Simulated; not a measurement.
# GeCoS4Ce2, LDA: a self-consistent calculation at fixed positions

Program: an electronic-structure code (development build), plane waves with its own PAW datasets. The cell is a known structure type with other elements put in, at an estimated volume. It was generated, and needn't be a real material.

## Input

Lengths are in Å, energies in eV and positions fractional. Keys for the starting density, mixing and convergence are left out.

```yaml
crystal:
  lattice:
    - [0.0, 5.795013, 0.0]
    - [5.795013, 0.0, 0.0]
    - [2.897507, 2.897507, -5.793832]
  atoms:
    - { symbol: Ge, position: [0.5, 0.5, 0.0] }
    - { symbol: Co, position: [0.0, 0.0, 0.0] }
    - { symbol: S, position: [0.3753, 0.3753, 0.7336] }
    - { symbol: S, position: [0.6247, 0.1089, 0.2664] }
    - { symbol: S, position: [0.8911, 0.8911, 0.7336] }
    - { symbol: S, position: [0.1089, 0.6247, 0.2664] }
    - { symbol: Ce, position: [0.75, 0.25, 0.5] }
    - { symbol: Ce, position: [0.25, 0.75, 0.5] }
kpoints:
  mp_grid: { grid: [4, 4, 3], shift: [0.5, 0.5, 0.5] }
magnetization:
  spin_polarized: false
scf:
  occupations: { method: fermi_dirac }
  lower_state_search: "off"
hamiltonian:
  pseudopotentials: { kind: paw }
  xc: lda
basis:
  ecutwfc: 420
```

## Result

- Free energy: -25555.3539 eV per cell, -3194.4192 eV per atom (its zero depends on the PAW datasets)
- Energy extrapolated to zero smearing: -25555.1588 eV per cell
- Valence electrons: 79
- k-points at the start of the run: 16
- Spin: not polarised

Electrons near each atom are the smooth valence density's integral over a sphere (radii in Å: Ge 1.40, Co 1.39, S 1.32, Ce 1.40). The spheres may overlap, only waves up to 11 Å⁻¹ are summed, and the values aren't ionic charges.

| Atom | Electrons |
|---|---|
| Ge 1 | 12.56 |
| Co 2 | 16.21 |
| S 3 | 5.56 |
| S 4 | 5.56 |
| S 5 | 5.56 |
| S 6 | 5.56 |
| Ce 7 | 9.71 |
| Ce 8 | 9.71 |

Long-wave Fourier components of the smooth valence density, as its integral over the cell times exp(-iG·r), in electrons:

| h k l | d, Å | Re | Im |
|---|---|---|---|
| 0 0 1 | 5.794 | 7.86 | 0.00 |
| 0 1 0 | 5.183 | 3.86 | 0.00 |
| 1 0 0 | 5.183 | 3.86 | 0.00 |
| 0 1 1 | 5.183 | 3.86 | 0.00 |
| 1 0 1 | 5.183 | 3.86 | 0.00 |
| 1 1 1 | 4.098 | 11.6 | 0.00 |
| 1 -1 0 | 4.098 | 11.6 | 0.00 |
| 1 1 0 | 3.345 | 34.3 | 12.5 |
| 1 -1 1 | 3.345 | 34.3 | 12.5 |
| 1 -1 -1 | 3.345 | 34.3 | -12.5 |
| 1 1 2 | 3.345 | 34.3 | -12.5 |
| 0 1 -1 | 3.214 | 2.60 | 0.00 |
| 1 0 -1 | 3.214 | 2.60 | 0.00 |
| 0 1 2 | 3.214 | 2.60 | 0.00 |

This state isn't known to be the ground state.
